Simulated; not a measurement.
# Sc4Cd12, a composed functional: a self-consistent calculation at fixed positions

Program: an electronic-structure code (development build), plane waves with its own PAW datasets. The cell is a slab in vacuum. It was generated, and needn't be a real material.

## Input

Lengths are in Å, energies in eV and positions fractional. Keys for the starting density, mixing and convergence are left out.

```yaml
crystal:
  lattice:
    - [6.085552, 0.0, 0.0]
    - [2.977218, 5.347303, 0.0]
    - [0.0, 0.0, 24.64832082]
  atoms:
    - { symbol: Sc, position: [0.272382, 0.343844, 0.47154086] }
    - { symbol: Sc, position: [0.166811, 0.369233, 0.65514892] }
    - { symbol: Sc, position: [0.683596, 0.657534, 0.37048499] }
    - { symbol: Sc, position: [0.588291, 0.683215, 0.54808835] }
    - { symbol: Cd, position: [0.768668, 0.875638, 0.45850605] }
    - { symbol: Cd, position: [0.746707, 0.907424, 0.65177715] }
    - { symbol: Cd, position: [0.144636, 0.72003, 0.36772432] }
    - { symbol: Cd, position: [0.054563, 0.683498, 0.54807592] }
    - { symbol: Cd, position: [0.249305, 0.838283, 0.44505831] }
    - { symbol: Cd, position: [0.194844, 0.870969, 0.64002807] }
    - { symbol: Cd, position: [0.110512, 0.223831, 0.36286104] }
    - { symbol: Cd, position: [0.123355, 0.182773, 0.55197939] }
    - { symbol: Cd, position: [0.814031, 0.358075, 0.46696414] }
    - { symbol: Cd, position: [0.651321, 0.437443, 0.65399508] }
    - { symbol: Cd, position: [0.633207, 0.273792, 0.34485108] }
    - { symbol: Cd, position: [0.492815, 0.19834, 0.55446386] }
kpoints:
  mp_grid: { grid: [4, 4, 1], shift: [0.5, 0.0, 0.0] }
magnetization:
  spin_polarized: false
scf:
  occupations: { method: cold, width: 0.0252 }
  lower_state_search: "off"
hamiltonian:
  pseudopotentials: { kind: paw }
  xc: { exchange: { pbe: 0.71, rpw86: 0.29 }, correlation: pbe }
efield:
  axis: 3
  dipole_correction: true
basis:
  ecutwfc: 420
```

## Result

- Free energy: -107776.6124 eV per cell, -6736.0383 eV per atom (its zero depends on the PAW datasets)
- Energy extrapolated to zero smearing: -107776.6115 eV per cell
- Valence electrons: 284
- k-points at the start of the run: 8
- Spin: not polarised

Electrons near each atom are the smooth valence density's integral over a sphere (radii in Å: Sc 1.40, Cd 1.40). The spheres may overlap, only waves up to 11 Å⁻¹ are summed, and the values aren't ionic charges.

| Atom | Electrons |
|---|---|
| Sc 1 | 9.89 |
| Sc 2 | 9.43 |
| Sc 3 | 9.63 |
| Sc 4 | 9.60 |
| Cd 5 | 18.97 |
| Cd 6 | 18.80 |
| Cd 7 | 19.05 |
| Cd 8 | 19.01 |
| Cd 9 | 19.14 |
| Cd 10 | 18.91 |
| Cd 11 | 18.85 |
| Cd 12 | 19.26 |
| Cd 13 | 19.00 |
| Cd 14 | 18.79 |
| Cd 15 | 18.78 |
| Cd 16 | 19.24 |

Long-wave Fourier components of the smooth valence density, as its integral over the cell times exp(-iG·r), in electrons:

| h k l | d, Å | Re | Im |
|---|---|---|---|
| 0 0 1 | 24.648 | -221 | 7.08 |
| 0 0 2 | 12.324 | 81.3 | -5.81 |
| 0 0 3 | 8.216 | 34.7 | -2.02 |
| 0 0 4 | 6.162 | -58.5 | 6.25 |
| 0 1 0 | 5.347 | 4.15 | -3.04 |
| 1 0 0 | 5.317 | 20.2 | -3.28 |
| 1 1 0 | 5.261 | 15.5 | 3.88 |
| 0 1 1 | 5.226 | -13.6 | 7.20 |
| 0 1 -1 | 5.226 | 3.42 | -6.22 |
| 1 0 1 | 5.197 | -22.6 | -0.85 |
| 1 0 -1 | 5.197 | -14.2 | 13.5 |
| 1 1 1 | 5.145 | -9.73 | -10.9 |
| 1 1 -1 | 5.145 | -1.90 | 5.99 |
| 0 0 5 | 4.930 | 5.07 | -0.11 |

This state isn't known to be the ground state.
